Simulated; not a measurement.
# Te3AlSc4, r2SCAN: a self-consistent calculation at fixed positions

Program: an electronic-structure code (development build), plane waves with its own PAW datasets. The cell is a crystal's, with a point defect. It was generated, and needn't be a real material.

## Input

Lengths are in Å, energies in eV and positions fractional. Keys for the starting density, mixing and convergence are left out.

```yaml
crystal:
  lattice:
    - [4.030743, -0.014319, -0.003026]
    - [-2.027772, 3.450267, 0.015678]
    - [-0.010046, 0.054305, 13.333635]
  atoms:
    - { symbol: Te, position: [0.275477, 0.631654, 0.25235] }
    - { symbol: Te, position: [0.743513, 0.408113, 0.758953] }
    - { symbol: Al, position: [0.022652, 0.024968, 0.009514] }
    - { symbol: Te, position: [0.024665, 0.995756, 0.498117] }
    - { symbol: Sc, position: [0.255403, 0.674657, 0.629879] }
    - { symbol: Sc, position: [0.720254, 0.375916, 0.118364] }
    - { symbol: Sc, position: [0.317728, 0.639585, 0.863286] }
    - { symbol: Sc, position: [0.662068, 0.352929, 0.381073] }
kpoints:
  mp_grid: { grid: [5, 5, 2], shift: [0.5, 0.0, 0.0] }
magnetization:
  spin_polarized: false
scf:
  occupations: { method: fermi_dirac }
  lower_state_search: "off"
hamiltonian:
  pseudopotentials: { kind: paw }
  xc: r2scan
basis:
  ecutwfc: 500
```

## Result

- Free energy: -30092.5378 eV per cell, -3761.5672 eV per atom (its zero depends on the PAW datasets)
- Energy extrapolated to zero smearing: -30092.4605 eV per cell
- Valence electrons: 95
- k-points at the start of the run: 26
- Spin: not polarised

Electrons near each atom are the smooth valence density's integral over a sphere (radii in Å: Te 1.40, Al 1.40, Sc 1.40). The spheres may overlap, only waves up to 11 Å⁻¹ are summed, and the values aren't ionic charges.

| Atom | Electrons |
|---|---|
| Te 1 | 14.37 |
| Te 2 | 14.55 |
| Al 3 | 2.08 |
| Te 4 | 14.45 |
| Sc 5 | 9.77 |
| Sc 6 | 9.60 |
| Sc 7 | 9.74 |
| Sc 8 | 9.69 |

Long-wave Fourier components of the smooth valence density, as its integral over the cell times exp(-iG·r), in electrons:

| h k l | d, Å | Re | Im |
|---|---|---|---|
| 0 0 1 | 13.333 | -12.3 | 0.99 |
| 0 0 2 | 6.667 | -12.3 | 2.01 |
| 0 0 3 | 4.444 | -12.9 | -3.83 |
| 1 -1 0 | 3.489 | -16.6 | -5.37 |
| 1 0 0 | 3.468 | 1.19 | -2.24 |
| 0 1 0 | 3.443 | -21.6 | 3.33 |
| 1 -1 -1 | 3.380 | -9.97 | 5.14 |
| 1 -1 1 | 3.371 | -6.81 | 2.12 |
| 1 0 1 | 3.358 | -11.6 | 5.59 |
| 1 0 -1 | 3.354 | -7.25 | 1.43 |
| 0 1 1 | 3.340 | -13.5 | -2.46 |
| 0 0 4 | 3.333 | 4.50 | -3.86 |
| 0 1 -1 | 3.327 | -8.83 | 0.28 |
| 1 -1 -2 | 3.098 | 22.6 | -6.65 |

This state isn't known to be the ground state.
